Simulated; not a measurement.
# Hg2Sm2Cs2Se6, r2SCAN: a self-consistent calculation at fixed positions

Program: an electronic-structure code (development build), plane waves with its own PAW datasets. The cell is strained, with displaced atoms. It was generated, and needn't be a real material.

## Input

Lengths are in Å, energies in eV and positions fractional. Keys for the starting density, mixing and convergence are left out.

```yaml
crystal:
  lattice:
    - [4.228465, 0.035858, -0.109465]
    - [2.047983, -8.015454, -0.08353]
    - [0.283912, -0.040428, -11.074395]
  atoms:
    - { symbol: Hg, position: [0.450469, 0.093952, 0.75738] }
    - { symbol: Hg, position: [0.559201, 0.929781, 0.253292] }
    - { symbol: Sm, position: [0.04698, 0.005292, 0.977923] }
    - { symbol: Sm, position: [0.984481, 0.959435, 0.521134] }
    - { symbol: Cs, position: [0.763963, 0.526365, 0.762957] }
    - { symbol: Cs, position: [0.169378, 0.511763, 0.265887] }
    - { symbol: Se, position: [0.338851, 0.25194, 0.950111] }
    - { symbol: Se, position: [0.599918, 0.780492, 0.453482] }
    - { symbol: Se, position: [0.564226, 0.769887, 0.055378] }
    - { symbol: Se, position: [0.414539, 0.250581, 0.517791] }
    - { symbol: Se, position: [0.055937, 0.896851, 0.748431] }
    - { symbol: Se, position: [0.908609, 0.175798, 0.242671] }
kpoints:
  mp_grid: { grid: [5, 3, 2], shift: [0.5, 0.5, 0.0] }
magnetization:
  spin_polarized: false
scf:
  occupations: { method: fermi_dirac }
  lower_state_search: standard
hamiltonian:
  pseudopotentials: { kind: paw }
  xc: r2scan
basis:
  ecutwfc: 500
```

## Result

- Free energy: -88416.4978 eV per cell, -7368.0415 eV per atom (its zero depends on the PAW datasets)
- Energy extrapolated to zero smearing: -88416.2848 eV per cell
- Valence electrons: 186
- k-points at the start of the run: 16
- Spin: not polarised

Electrons near each atom are the smooth valence density's integral over a sphere (radii in Å: Hg 1.40, Sm 1.40, Cs 1.40, Se 1.40). The spheres may overlap, only waves up to 11 Å⁻¹ are summed, and the values aren't ionic charges.

| Atom | Electrons |
|---|---|
| Hg 1 | 18.71 |
| Hg 2 | 18.62 |
| Sm 3 | 13.76 |
| Sm 4 | 13.80 |
| Cs 5 | 6.69 |
| Cs 6 | 6.71 |
| Se 7 | 15.16 |
| Se 8 | 15.29 |
| Se 9 | 15.11 |
| Se 10 | 14.90 |
| Se 11 | 15.33 |
| Se 12 | 14.92 |

Long-wave Fourier components of the smooth valence density, as the integral over the cell of the density times exp(-iG·r), in electrons:

| h k l | d, Å | Re | Im |
|---|---|---|---|
| 0 0 1 | 11.063 | -0.05 | 0.74 |
| 0 1 0 | 8.032 | 68.8 | -2.39 |
| 0 1 1 | 6.524 | 9.93 | 1.47 |
| 0 1 -1 | 6.476 | -9.87 | -10.4 |
| 0 0 2 | 5.532 | -1.74 | 6.94 |
| 0 1 2 | 4.573 | -2.11 | 4.02 |
| 0 1 -2 | 4.539 | -15.0 | 4.75 |
| 1 0 0 | 4.102 | -21.8 | -2.99 |
| 1 1 0 | 4.068 | -22.2 | -1.58 |
| 0 2 0 | 4.016 | -9.32 | 10.5 |
| 1 0 1 | 3.908 | 23.6 | -3.92 |
| 1 1 1 | 3.884 | -16.9 | -8.21 |
| 1 0 -1 | 3.787 | -18.1 | -15.0 |
| 0 2 1 | 3.785 | 6.31 | 3.07 |

This state isn't known to be the ground state. Spin polarisation was switched off, and a magnetic state may lie much lower.
